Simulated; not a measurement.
# Sc6Hg2Sn2Rh2, r2SCAN: a self-consistent calculation at fixed positions

Program: an electronic-structure code (development build), plane waves with its own PAW datasets. The cell is a stack of two films. It was generated, and needn't be a real material.

## Input

Lengths are in Å, energies in eV and positions fractional. Keys for the starting density, mixing and convergence are left out.

```yaml
crystal:
  lattice:
    - [3.410986, 0.003885, 0.015296]
    - [0.003885, 3.4098, 0.010214]
    - [0.096572, 0.064488, 21.540144]
  atoms:
    - { symbol: Sc, position: [0.953998, 0.838843, 0.1348] }
    - { symbol: Sc, position: [0.952398, 0.850688, 0.299664] }
    - { symbol: Hg, position: [0.420099, 0.3347, 0.044129] }
    - { symbol: Hg, position: [0.411637, 0.328144, 0.211662] }
    - { symbol: Sn, position: [0.165524, 0.645552, 0.407064] }
    - { symbol: Sn, position: [0.146786, 0.56144, 0.723993] }
    - { symbol: Rh, position: [0.127585, 0.600354, 0.563668] }
    - { symbol: Rh, position: [0.145353, 0.589265, 0.8722] }
    - { symbol: Sc, position: [0.63418, 0.123011, 0.629039] }
    - { symbol: Sc, position: [0.643877, 0.074485, 0.946096] }
    - { symbol: Sc, position: [0.599103, 0.07491, 0.491128] }
    - { symbol: Sc, position: [0.63928, 0.083487, 0.80393] }
kpoints:
  mp_grid: { grid: [5, 5, 1], shift: [0.0, 0.0, 0.5] }
magnetization:
  spin_polarized: false
scf:
  occupations: { method: fermi_dirac, width: 0.0151 }
  lower_state_search: "off"
hamiltonian:
  pseudopotentials: { kind: paw }
  xc: r2scan
basis:
  ecutwfc: 500
```

## Result

- Free energy: -65412.5341 eV per cell, -5451.0445 eV per atom (its zero depends on the PAW datasets)
- Energy extrapolated to zero smearing: -65412.5298 eV per cell
- Valence electrons: 168
- k-points at the start of the run: 13
- Spin: not polarised

Electrons near each atom are the smooth valence density's integral over a sphere (radii in Å: Sc 1.40, Hg 1.40, Sn 1.40, Rh 1.40). The spheres may overlap, only waves up to 11 Å⁻¹ are summed, and the values aren't ionic charges.

| Atom | Electrons |
|---|---|
| Sc 1 | 9.44 |
| Sc 2 | 9.52 |
| Hg 3 | 18.78 |
| Hg 4 | 18.81 |
| Sn 5 | 12.48 |
| Sn 6 | 12.43 |
| Rh 7 | 16.29 |
| Rh 8 | 16.25 |
| Sc 9 | 9.56 |
| Sc 10 | 9.61 |
| Sc 11 | 9.60 |
| Sc 12 | 9.63 |

Long-wave Fourier components of the smooth valence density, as its integral over the cell times exp(-iG·r), in electrons:

| h k l | d, Å | Re | Im |
|---|---|---|---|
| 0 0 1 | 21.539 | 5.55 | 2.69 |
| 0 0 2 | 10.770 | 2.86 | -6.84 |
| 0 0 3 | 7.180 | -14.5 | 9.97 |
| 0 0 4 | 5.385 | 1.29 | -5.02 |
| 0 0 5 | 4.308 | 9.62 | -8.77 |
| 0 0 6 | 3.590 | -12.2 | -24.1 |
| 1 0 0 | 3.411 | -4.03 | -23.0 |
| 0 1 0 | 3.410 | -16.0 | -3.29 |
| 1 0 1 | 3.374 | -19.0 | 6.94 |
| 0 1 1 | 3.371 | -5.35 | -21.9 |
| 0 1 -1 | 3.365 | 3.28 | -14.7 |
| 1 0 -1 | 3.364 | -13.0 | -5.11 |
| 1 0 2 | 3.260 | -8.89 | 12.0 |
| 0 1 2 | 3.256 | -14.5 | 0.32 |

This state isn't known to be the ground state.
